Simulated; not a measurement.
# Br2O4Sc2La2Co2As2, a composed functional: a self-consistent calculation at fixed positions

Program: an electronic-structure code (development build), plane waves with its own PAW datasets. The cell is a stack of two films. It was generated, and needn't be a real material.

## Input

Lengths are in Å, energies in eV and positions fractional. Keys for the starting density, mixing and convergence are left out.

```yaml
crystal:
  lattice:
    - [4.060164, 0.002365, 0.008198]
    - [0.00537, 9.201074, 0.000398]
    - [0.016375, 0.00035, 8.119277]
  atoms:
    - { symbol: Br, position: [0.173922, 0.645226, 0.201246] }
    - { symbol: Br, position: [0.66163, 0.296444, 0.239763] }
    - { symbol: O, position: [0.66654, 0.965503, 0.06472] }
    - { symbol: O, position: [0.164163, 0.947699, 0.317043] }
    - { symbol: Sc, position: [0.154756, 0.912352, 0.056307] }
    - { symbol: Sc, position: [0.63194, 0.004947, 0.362146] }
    - { symbol: La, position: [0.72514, 0.1214, 0.862424] }
    - { symbol: La, position: [0.206885, 0.815016, 0.591765] }
    - { symbol: Co, position: [0.710074, 0.453503, 0.610801] }
    - { symbol: Co, position: [0.292262, 0.46729, 0.826428] }
    - { symbol: As, position: [0.714026, 0.588509, 0.851954] }
    - { symbol: As, position: [0.260637, 0.306779, 0.599738] }
    - { symbol: O, position: [0.712438, 0.969735, 0.598084] }
    - { symbol: O, position: [0.281602, 0.97688, 0.823909] }
kpoints:
  mp_grid: { grid: [5, 2, 3], shift: [0.5, 0.5, 0.5] }
magnetization:
  spin_polarized: false
scf:
  occupations: { method: gaussian, width: 0.1937 }
  lower_state_search: "off"
hamiltonian:
  pseudopotentials: { kind: paw }
  xc: { exchange: r2scan, correlation: pbesol }
basis:
  ecutwfc: 500
```

## Result

- Free energy: -44743.1800 eV per cell, -3195.9414 eV per atom (its zero depends on the PAW datasets)
- Energy extrapolated to zero smearing: -44743.0962 eV per cell
- Valence electrons: 146
- k-points at the start of the run: 15
- Spin: not polarised

Electrons near each atom are the smooth valence density's integral over a sphere (radii in Å: Br 1.40, O 0.95, Sc 1.40, La 1.40, Co 1.39, As 1.40). The spheres may overlap, only waves up to 11 Å⁻¹ are summed, and the values aren't ionic charges.

| Atom | Electrons |
|---|---|
| Br 1 | 6.09 |
| Br 2 | 6.06 |
| O 3 | 5.81 |
| O 4 | 5.76 |
| Sc 5 | 9.84 |
| Sc 6 | 9.77 |
| La 7 | 8.27 |
| La 8 | 8.12 |
| Co 9 | 16.58 |
| Co 10 | 16.85 |
| As 11 | 14.39 |
| As 12 | 14.15 |
| O 13 | 5.74 |
| O 14 | 5.77 |

Long-wave Fourier components of the smooth valence density, as its integral over the cell times exp(-iG·r), in electrons:

| h k l | d, Å | Re | Im |
|---|---|---|---|
| 0 1 0 | 9.201 | -2.50 | -2.81 |
| 0 0 1 | 8.119 | -3.68 | 34.2 |
| 0 1 1 | 6.088 | 12.3 | -20.1 |
| 0 1 -1 | 6.088 | -5.17 | 44.5 |
| 0 2 0 | 4.601 | 43.8 | 23.1 |
| 1 0 0 | 4.060 | -13.5 | -0.95 |
| 0 0 2 | 4.060 | -9.03 | -3.12 |
| 0 2 1 | 4.003 | 7.19 | -2.39 |
| 0 2 -1 | 4.003 | 11.8 | -33.5 |
| 1 1 0 | 3.716 | 7.89 | 6.84 |
| 0 1 2 | 3.714 | 7.49 | 4.60 |
| 0 1 -2 | 3.714 | 18.3 | -0.24 |
| 1 -1 0 | 3.713 | 2.56 | -10.6 |
| 1 0 1 | 3.637 | 3.80 | -11.2 |

This state isn't known to be the ground state.
